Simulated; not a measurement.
# Ag2B2Sr, PBE: a self-consistent calculation at fixed positions

Program: an electronic-structure code (development build), plane waves with its own PAW datasets. The cell is a known structure type with other elements put in, then strained and with its atoms displaced. It was generated, and needn't be a real material.

## Input

Lengths are in Å, energies in eV and positions fractional. Keys for the starting density, mixing and convergence are left out.

```yaml
crystal:
  lattice:
    - [-0.008667, 4.015423, 0.004863]
    - [4.036064, -0.008667, 0.006911]
    - [2.00547, 1.997588, -4.772249]
  atoms:
    - { symbol: Ag, position: [0.744431, 0.253714, 0.506883] }
    - { symbol: Ag, position: [0.252966, 0.750271, 0.507492] }
    - { symbol: B, position: [0.376127, 0.362135, 0.235807] }
    - { symbol: B, position: [0.618315, 0.619716, 0.766418] }
    - { symbol: Sr, position: [0.974017, 0.011872, 0.011406] }
kpoints:
  mp_grid: { grid: [5, 5, 4], shift: [0.0, 0.5, 0.5] }
magnetization:
  spin_polarized: false
scf:
  occupations: { method: fermi_dirac }
  lower_state_search: "off"
hamiltonian:
  pseudopotentials: { kind: paw }
  xc: pbe
basis:
  ecutwfc: 420
```

## Result

- Free energy: -19034.5721 eV per cell, -3806.9144 eV per atom (its zero depends on the PAW datasets)
- Energy extrapolated to zero smearing: -19034.5261 eV per cell
- Valence electrons: 54
- k-points at the start of the run: 50
- Spin: not polarised

Electrons near each atom are the smooth valence density's integral over a sphere (radii in Å: Ag 1.40, B 1.15, Sr 1.40). The spheres may overlap, only waves up to 11 Å⁻¹ are summed, and the values aren't ionic charges.

| Atom | Electrons |
|---|---|
| Ag 1 | 18.34 |
| Ag 2 | 18.34 |
| B 3 | 2.48 |
| B 4 | 2.51 |
| Sr 5 | 8.18 |

Long-wave Fourier components of the smooth valence density, as its integral over the cell times exp(-iG·r), in electrons:

| h k l | d, Å | Re | Im |
|---|---|---|---|
| 0 0 1 | 4.778 | -24.4 | 0.93 |
| 0 1 0 | 3.723 | 3.02 | -0.58 |
| 0 1 1 | 3.713 | 3.19 | -1.01 |
| 1 0 0 | 3.705 | 2.35 | 0.90 |
| 1 0 1 | 3.699 | 3.89 | 0.48 |
| 1 -1 0 | 2.853 | -17.6 | 0.41 |
| 1 1 1 | 2.841 | -17.4 | 1.44 |
| 0 1 -1 | 2.505 | 5.06 | 0.08 |
| 1 0 -1 | 2.498 | 5.13 | 0.89 |
| 0 1 2 | 2.496 | 4.30 | -0.71 |
| 1 0 2 | 2.493 | 3.94 | 0.13 |
| 1 -1 1 | 2.450 | 24.6 | 0.05 |
| 1 -1 -1 | 2.449 | 24.6 | 2.43 |
| 1 1 0 | 2.446 | 24.5 | 0.20 |

This state isn't known to be the ground state.
